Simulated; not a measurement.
# Sb4Pr2Ni4, r2SCAN: a self-consistent calculation at fixed positions

Program: an electronic-structure code (development build), plane waves with its own PAW datasets. The cell matches entry 1538982 of the Crystallography Open Database, at 1.044 times its volume per atom.

## Input

Lengths are in Å, energies in eV and positions fractional. Keys for the starting density, mixing and convergence are left out.

```yaml
crystal:
  lattice:
    - [-2.21504962, 2.21504962, 5.02355197]
    - [2.21504962, -2.21504962, 5.02355197]
    - [4.43009924, 4.43009924, -10.04710394]
  atoms:
    - { symbol: Sb, position: [0.375, 0.375, 0.0] }
    - { symbol: Sb, position: [0.375, 0.375, 0.5] }
    - { symbol: Sb, position: [0.625, 0.625, 0.0] }
    - { symbol: Sb, position: [0.625, 0.625, 0.5] }
    - { symbol: Pr, position: [0.0, 0.0, 0.0], spin: 2.0 }
    - { symbol: Pr, position: [0.0, 0.0, 0.5], spin: -2.0 }
    - { symbol: Ni, position: [0.75, 0.25, 0.25], spin: 2.0 }
    - { symbol: Ni, position: [0.75, 0.25, 0.75], spin: -2.0 }
    - { symbol: Ni, position: [0.25, 0.75, 0.25], spin: 2.0 }
    - { symbol: Ni, position: [0.25, 0.75, 0.75], spin: -2.0 }
kpoints:
  mp_grid: { grid: [5, 5, 3], shift: [0.5, 0.5, 0.5] }
magnetization:
  spin_polarized: true
scf:
  occupations: { method: cold, width: 0.0186 }
hamiltonian:
  pseudopotentials: { kind: paw }
  xc: r2scan
basis:
  ecutwfc: 500
```

## Result

- Free energy: -63280.4202 eV per cell, -6328.0420 eV per atom (its zero depends on the PAW datasets)
- Energy extrapolated to zero smearing: -63280.4201 eV per cell
- Valence electrons: 158
- k-points at the start of the run: 24
- Spin: collinear
- Total spin moment of the cell: about 0.0 μB

Electrons near each atom are the smooth valence density's integral over a sphere (radii in Å: Sb 1.40, Pr 1.40, Ni 1.38). The spheres may overlap, only waves up to 11 Å⁻¹ are summed, and the values aren't ionic charges. The spin moments are the program's own, from other spheres that don't overlap.

| Atom | Electrons | Spin moment, μB |
|---|---|---|
| Sb 1 | 13.46 | 0.00 |
| Sb 2 | 13.46 | 0.00 |
| Sb 3 | 13.46 | 0.00 |
| Sb 4 | 13.46 | 0.00 |
| Pr 5 | 10.43 | 2.29 |
| Pr 6 | 10.43 | -2.29 |
| Ni 7 | 17.79 | 0.00 |
| Ni 8 | 17.79 | 0.00 |
| Ni 9 | 17.79 | 0.00 |
| Ni 10 | 17.79 | 0.00 |

Long-wave Fourier components of the smooth valence density, as the integral over the cell of the density times exp(-iG·r), in electrons:

| h k l | d, Å | Re | Im |
|---|---|---|---|
| 1 1 -2 | 5.024 | -46.3 | 0.00 |
| 0 1 0 | 4.053 | -15.1 | 0.00 |
| 0 1 -2 | 4.053 | -15.1 | 0.00 |
| 1 0 0 | 4.053 | -15.1 | 0.00 |
| 1 0 -2 | 4.053 | -15.1 | 0.00 |
| 0 0 2 | 3.133 | -7.23 | 0.00 |
| 1 -1 0 | 3.133 | -7.24 | 0.00 |
| 1 2 -4 | 2.671 | 32.1 | 0.00 |
| 1 2 -2 | 2.671 | 32.1 | 0.00 |
| 2 1 -4 | 2.671 | 32.1 | 0.00 |
| 2 1 -2 | 2.671 | 32.1 | 0.00 |
| 0 2 -2 | 2.658 | 60.7 | 0.00 |
| 1 1 0 | 2.658 | 60.7 | 0.00 |
| 1 1 -4 | 2.658 | 60.7 | 0.00 |

This state isn't known to be the ground state. An open f shell has many self-consistent states, and a run often ends in a higher one.
